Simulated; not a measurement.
# O4AuK2Na4, a composed functional: a self-consistent calculation at fixed positions

Program: an electronic-structure code (development build), plane waves with its own PAW datasets. The cell is a crystal's, with a point defect. It was generated, and needn't be a real material.

## Input

Lengths are in Å, energies in eV and positions fractional. Keys for the starting density, mixing and convergence are left out.

```yaml
crystal:
  lattice:
    - [10.407573, -0.193538, -0.025161]
    - [-0.10326, 5.27411, 0.137535]
    - [-0.009813, 0.100538, 3.870679]
  atoms:
    - { symbol: O, position: [0.144648, 0.752649, 0.993872] }
    - { symbol: O, position: [0.85391, 0.252601, 0.011976] }
    - { symbol: O, position: [0.645971, 0.736763, 0.504612] }
    - { symbol: O, position: [0.355022, 0.252823, 0.492818] }
    - { symbol: Au, position: [0.496532, 0.50122, 0.495447] }
    - { symbol: K, position: [0.999793, 0.504384, 0.501903] }
    - { symbol: K, position: [0.500544, 0.997433, 0.006277] }
    - { symbol: Na, position: [0.260459, 0.391368, 0.010798] }
    - { symbol: Na, position: [0.735542, 0.592335, 0.996711] }
    - { symbol: Na, position: [0.765692, 0.096933, 0.508115] }
    - { symbol: Na, position: [0.234798, 0.899283, 0.50522] }
kpoints:
  mp_grid: { grid: [2, 4, 5], shift: [0.5, 0.0, 0.0] }
magnetization:
  spin_polarized: false
scf:
  occupations: { method: fermi_dirac }
  lower_state_search: "off"
hamiltonian:
  pseudopotentials: { kind: paw }
  xc: { exchange: rpbe, correlation: lda }
basis:
  ecutwfc: 420
```

## Result

- Free energy: -24695.1891 eV per cell, -2245.0172 eV per atom (its zero depends on the PAW datasets)
- Energy extrapolated to zero smearing: -24695.0370 eV per cell
- Valence electrons: 97
- k-points at the start of the run: 20
- Spin: not polarised

Electrons near each atom are the smooth valence density's integral over a sphere (radii in Å: O 0.95, Au 1.40, K 1.40, Na 1.40). The spheres may overlap, only waves up to 11 Å⁻¹ are summed, and the values aren't ionic charges.

| Atom | Electrons |
|---|---|
| O 1 | 5.53 |
| O 2 | 5.53 |
| O 3 | 5.69 |
| O 4 | 5.70 |
| Au 5 | 18.22 |
| K 6 | 7.88 |
| K 7 | 7.90 |
| Na 8 | 8.43 |
| Na 9 | 8.47 |
| Na 10 | 8.44 |
| Na 11 | 8.47 |

Long-wave Fourier components of the smooth valence density, as its integral over the cell times exp(-iG·r), in electrons:

| h k l | d, Å | Re | Im |
|---|---|---|---|
| 1 0 0 | 10.402 | -17.7 | -0.32 |
| 0 1 0 | 5.266 | -16.5 | -0.07 |
| 2 0 0 | 5.201 | -6.57 | 0.32 |
| 1 -1 0 | 4.772 | 4.25 | -0.40 |
| 1 1 0 | 4.628 | 4.44 | -0.47 |
| 0 0 1 | 3.867 | -13.8 | -0.59 |
| 2 -1 0 | 3.773 | -37.0 | -0.98 |
| 2 1 0 | 3.632 | 9.58 | 0.79 |
| 1 0 -1 | 3.628 | 12.4 | -0.39 |
| 1 0 1 | 3.620 | 11.2 | 1.02 |
| 3 0 0 | 3.467 | -13.9 | -0.85 |
| 0 1 1 | 3.197 | 0.15 | -0.04 |
| 2 0 -1 | 3.108 | -13.0 | -0.34 |
| 2 0 1 | 3.098 | -11.1 | -1.65 |

This state isn't known to be the ground state.
